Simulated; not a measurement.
# Cu2Al2O4, PBE with spin-orbit coupling: a self-consistent calculation at fixed positions

Program: an electronic-structure code (development build), plane waves with its own PAW datasets. The cell matches entry 9008313 of the Crystallography Open Database, at 1.033 times its volume per atom.

## Input

Lengths are in Å, energies in eV and positions fractional. Keys for the starting density, mixing and convergence are left out.

```yaml
crystal:
  lattice:
    - [1.444563, 2.502056, 0.0]
    - [-1.444563, 2.502056, 0.0]
    - [0.0, 0.0, 11.415992]
  atoms:
    - { symbol: Cu, position: [0.33333, 0.33334, 0.25], spin: 1, spin_axis: [0.0, 0.0, 1.0] }
    - { symbol: Cu, position: [0.66666, 0.66667, 0.75], spin: 1, spin_axis: [0.0, 0.0, 1.0] }
    - { symbol: Al, position: [0.0, 0.0, 0.0] }
    - { symbol: Al, position: [0.0, 0.0, 0.5] }
    - { symbol: O, position: [0.33333, 0.33334, 0.0859] }
    - { symbol: O, position: [0.66666, 0.66667, 0.5859] }
    - { symbol: O, position: [0.33333, 0.33334, 0.4141] }
    - { symbol: O, position: [0.66667, 0.66667, 0.9141] }
kpoints:
  mp_grid: { grid: [7, 7, 2], shift: [0.0, 0.0, 0.5] }
magnetization:
  noncollinear: true
  spin_orbit: true
scf:
  occupations: { method: fermi_dirac }
hamiltonian:
  pseudopotentials: { kind: paw_fr }
  xc: pbe
basis:
  ecutwfc: 420
```

## Result

- Free energy: -16602.3056 eV per cell, -2075.2882 eV per atom (its zero depends on the PAW datasets)
- Energy extrapolated to zero smearing: -16602.3056 eV per cell
- Valence electrons: 68
- k-points at the start of the run: 8
- Spin: spinor wavefunctions, with every site's spin moment under 0.01 μB

Electrons near each atom are the smooth valence density's integral over a sphere (radii in Å: Cu 1.40, Al 1.40, O 0.95). The spheres may overlap, only waves up to 11 Å⁻¹ are summed, and the values aren't ionic charges.

| Atom | Electrons |
|---|---|
| Cu 1 | 18.87 |
| Cu 2 | 18.87 |
| Al 3 | 3.61 |
| Al 4 | 3.61 |
| O 5 | 5.85 |
| O 6 | 5.85 |
| O 7 | 5.85 |
| O 8 | 5.85 |

Long-wave Fourier components of the smooth valence density, as its integral over the cell times exp(-iG·r), in electrons:

| h k l | d, Å | Re | Im |
|---|---|---|---|
| 0 0 2 | 5.708 | -20.7 | 0.00 |
| 0 0 4 | 2.854 | 19.7 | 0.00 |
| 1 0 0 | 2.502 | -20.8 | 0.00 |
| 0 1 0 | 2.502 | -20.8 | 0.00 |
| 1 1 0 | 2.502 | -20.8 | 0.00 |
| 1 0 1 | 2.444 | -29.4 | 0.00 |
| 1 0 -1 | 2.444 | 29.4 | 0.00 |
| 0 1 1 | 2.444 | -29.4 | 0.00 |
| 0 1 -1 | 2.444 | 29.4 | 0.00 |
| 1 1 1 | 2.444 | 29.4 | 0.00 |
| 1 1 -1 | 2.444 | -29.4 | 0.00 |
| 1 0 2 | 2.292 | 9.19 | 0.00 |
| 1 0 -2 | 2.292 | 9.19 | 0.00 |
| 0 1 2 | 2.292 | 9.19 | 0.00 |

This state isn't known to be the ground state.
